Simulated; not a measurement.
# GeSrP2O8, PBE: a self-consistent calculation at fixed positions

Program: an electronic-structure code (development build), plane waves with its own PAW datasets. The cell is disordered. It was generated, and needn't be a real material.

## Input

Lengths are in Å, energies in eV and positions fractional. Keys for the starting density, mixing and convergence are left out.

```yaml
crystal:
  lattice:
    - [5.426149, -0.016362, 0.636013]
    - [0.732782, 5.52647, 0.081537]
    - [-0.17128, -0.189415, 5.45297]
  atoms:
    - { symbol: Ge, position: [0.081469, 0.897665, 0.497426] }
    - { symbol: Sr, position: [0.497509, 0.824949, 0.026878] }
    - { symbol: P, position: [0.411626, 0.32728, 0.825165] }
    - { symbol: P, position: [0.824067, 0.539352, 0.385165] }
    - { symbol: O, position: [0.88413, 0.3856, 0.930252] }
    - { symbol: O, position: [0.938825, 0.038542, 0.120053] }
    - { symbol: O, position: [0.754749, 0.204647, 0.581251] }
    - { symbol: O, position: [0.142018, 0.295192, 0.183157] }
    - { symbol: O, position: [0.455818, 0.071483, 0.498345] }
    - { symbol: O, position: [0.0177, 0.754178, 0.894821] }
    - { symbol: O, position: [0.103994, 0.500563, 0.643099] }
    - { symbol: O, position: [0.424288, 0.607795, 0.53737] }
kpoints:
  mp_grid: { grid: [4, 3, 4], shift: [0.5, 0.0, 0.0] }
magnetization:
  spin_polarized: false
scf:
  occupations: { method: fermi_dirac, width: 0.1236 }
  lower_state_search: "off"
hamiltonian:
  pseudopotentials: { kind: paw }
  xc: pbe
basis:
  ecutwfc: 420
```

## Result

- Free energy: -13866.8978 eV per cell, -1155.5748 eV per atom (its zero depends on the PAW datasets)
- Energy extrapolated to zero smearing: -13866.7025 eV per cell
- Valence electrons: 82
- k-points at the start of the run: 24
- Spin: not polarised

Electrons near each atom are the smooth valence density's integral over a sphere (radii in Å: Ge 1.40, Sr 1.40, P 1.39, O 0.95). The spheres may overlap, only waves up to 11 Å⁻¹ are summed, and the values aren't ionic charges.

| Atom | Electrons |
|---|---|
| Ge 1 | 12.50 |
| Sr 2 | 7.97 |
| P 3 | 3.97 |
| P 4 | 3.99 |
| O 5 | 5.23 |
| O 6 | 5.29 |
| O 7 | 5.37 |
| O 8 | 5.31 |
| O 9 | 5.35 |
| O 10 | 5.33 |
| O 11 | 5.39 |
| O 12 | 5.42 |

Long-wave Fourier components of the smooth valence density, as its integral over the cell times exp(-iG·r), in electrons:

| h k l | d, Å | Re | Im |
|---|---|---|---|
| 0 1 0 | 5.525 | 4.65 | 2.78 |
| 0 0 1 | 5.436 | -9.29 | 4.38 |
| 1 0 0 | 5.396 | 14.0 | -5.77 |
| 1 1 0 | 4.143 | 7.59 | -0.46 |
| 1 0 1 | 4.012 | 1.08 | 5.40 |
| 0 1 -1 | 3.945 | -1.98 | 6.44 |
| 0 1 1 | 3.808 | -5.97 | -8.88 |
| 1 0 -1 | 3.670 | 2.19 | 7.30 |
| 1 -1 0 | 3.629 | -5.47 | -0.49 |
| 1 1 1 | 3.364 | -19.2 | -4.86 |
| 1 1 -1 | 3.230 | -3.37 | -9.54 |
| 1 -1 1 | 3.141 | 5.87 | 0.34 |
| 1 -1 -1 | 2.908 | -2.59 | 18.5 |
| 0 2 0 | 2.763 | 1.09 | 7.53 |

This state isn't known to be the ground state.
